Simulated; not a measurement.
# Bi2IO4Lu, PBE: a self-consistent calculation at fixed positions

Program: an electronic-structure code (development build), plane waves with its own PAW datasets. The cell is disordered. It was generated, and needn't be a real material.

## Input

Lengths are in Å, energies in eV and positions fractional. Keys for the starting density, mixing and convergence are left out.

```yaml
crystal:
  lattice:
    - [4.899899, -1.077232, -0.613187]
    - [-0.351619, 5.622302, -0.399112]
    - [-0.728494, -1.076161, 6.23293]
  atoms:
    - { symbol: Bi, position: [0.47106, 0.086956, 0.271391] }
    - { symbol: Bi, position: [0.369507, 0.610863, 0.456716] }
    - { symbol: I, position: [0.864118, 0.757527, 0.241044] }
    - { symbol: O, position: [0.753801, 0.445784, 0.637767] }
    - { symbol: O, position: [0.484013, 0.406899, 0.927263] }
    - { symbol: O, position: [0.451237, 0.738083, 0.884474] }
    - { symbol: O, position: [0.053718, 0.713186, 0.898291] }
    - { symbol: Lu, position: [0.91786, 0.175748, 0.936403] }
kpoints:
  mp_grid: { grid: [4, 4, 3], shift: [0.5, 0.0, 0.0] }
magnetization:
  spin_polarized: false
scf:
  occupations: { method: fermi_dirac }
  lower_state_search: "off"
hamiltonian:
  pseudopotentials: { kind: paw }
  xc: pbe
basis:
  ecutwfc: 420
```

## Result

- Free energy: -49296.8750 eV per cell, -6162.1094 eV per atom (its zero depends on the PAW datasets)
- Energy extrapolated to zero smearing: -49296.7708 eV per cell
- Valence electrons: 96
- k-points at the start of the run: 24
- Spin: not polarised

Electrons near each atom are the smooth valence density's integral over a sphere (radii in Å: Bi 1.40, I 1.40, O 0.95, Lu 1.40). The spheres may overlap, only waves up to 11 Å⁻¹ are summed, and the values aren't ionic charges.

| Atom | Electrons |
|---|---|
| Bi 1 | 12.75 |
| Bi 2 | 12.68 |
| I 3 | 15.06 |
| O 4 | 5.36 |
| O 5 | 5.35 |
| O 6 | 5.33 |
| O 7 | 5.32 |
| Lu 8 | 22.49 |

Long-wave Fourier components of the smooth valence density, as its integral over the cell times exp(-iG·r), in electrons:

| h k l | d, Å | Re | Im |
|---|---|---|---|
| 0 0 1 | 5.964 | 17.7 | -7.70 |
| 0 1 0 | 5.201 | -0.17 | 2.07 |
| 1 0 0 | 4.692 | 2.93 | 11.5 |
| 0 1 -1 | 4.667 | 0.83 | -4.74 |
| 1 0 -1 | 4.297 | 20.2 | 2.92 |
| 1 -1 0 | 4.230 | 0.49 | 8.80 |
| 1 -1 -1 | 3.454 | 16.0 | 14.2 |
| 1 -1 1 | 3.446 | -11.6 | 5.49 |
| 0 1 1 | 3.445 | 22.4 | -22.8 |
| 1 0 1 | 3.281 | 17.4 | 15.6 |
| 1 1 -1 | 3.187 | -6.36 | -26.8 |
| 1 1 0 | 3.031 | 14.3 | 0.26 |
| 0 1 -2 | 3.000 | -11.1 | -16.0 |
| 0 0 2 | 2.982 | 4.82 | 24.9 |

This state isn't known to be the ground state.
